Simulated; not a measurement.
# BSr, a composed functional: a self-consistent calculation at fixed positions

Program: an electronic-structure code (development build), plane waves with its own PAW datasets. The system is an isolated atom, molecule or cluster in a periodic box.

## Input

Lengths are in Å, energies in eV and positions fractional. Keys for the starting density, mixing and convergence are left out.

```yaml
crystal:
  lattice:
    - [12.631695, 0.0, 0.0]
    - [0.0, 11.047994, 0.0]
    - [0.0, 0.0, 10.638895]
  atoms:
    - { symbol: B, position: [0.587246599, 0.469017792, 0.495140279], spin: 1.0 }
    - { symbol: Sr, position: [0.412753401, 0.530982208, 0.504859721], spin: 0.0 }
kpoints:
  mp_grid: { grid: [1, 1, 1], shift: [0.0, 0.0, 0.0] }
magnetization:
  spin_polarized: true
scf:
  occupations: { method: gaussian, width: 0.0265 }
hamiltonian:
  pseudopotentials: { kind: paw }
  xc: { exchange: { rpbe: 0.43, slater: 0.57 }, correlation: pbe }
basis:
  ecutwfc: 420
```

## Result

- Free energy: -3608.7875 eV per cell, -1804.3938 eV per atom (its zero depends on the PAW datasets)
- Energy extrapolated to zero smearing: -3608.7875 eV per cell
- Valence electrons: 13
- k-points at the start of the run: 1
- Spin: collinear
- Total spin moment of the cell: about 3.0 μB

Electrons near each atom are the smooth valence density's integral over a sphere (radii in Å: B 1.15, Sr 1.40). The spheres may overlap, only waves up to 11 Å⁻¹ are summed, and the values aren't ionic charges. The spin moments are the program's own, from other spheres that don't overlap.

| Atom | Electrons | Spin moment, μB |
|---|---|---|
| B 1 | 2.19 | 0.84 |
| Sr 2 | 8.12 | 0.13 |

Long-wave Fourier components of the smooth valence density, as its integral over the cell times exp(-iG·r), in electrons:

| h k l | d, Å | Re | Im |
|---|---|---|---|
| 1 0 0 | 12.632 | -10.5 | -2.93 |
| 0 1 0 | 11.048 | -11.9 | 1.10 |
| 0 0 1 | 10.639 | -12.0 | 0.17 |
| 1 1 0 | 8.316 | 10.8 | 1.91 |
| 1 -1 0 | 8.316 | 8.45 | 3.57 |
| 1 0 1 | 8.137 | 9.92 | 2.68 |
| 1 0 -1 | 8.137 | 9.55 | 2.94 |
| 0 1 1 | 7.663 | 11.0 | -1.22 |
| 0 1 -1 | 7.663 | 11.1 | -0.89 |
| 1 1 1 | 6.552 | -10.2 | -1.68 |
| 1 1 -1 | 6.552 | -9.94 | -1.98 |
| 1 -1 1 | 6.552 | -8.11 | -3.34 |
| 1 -1 -1 | 6.552 | -7.66 | -3.54 |
| 2 0 0 | 6.316 | 4.89 | 4.26 |

This state isn't known to be the ground state.
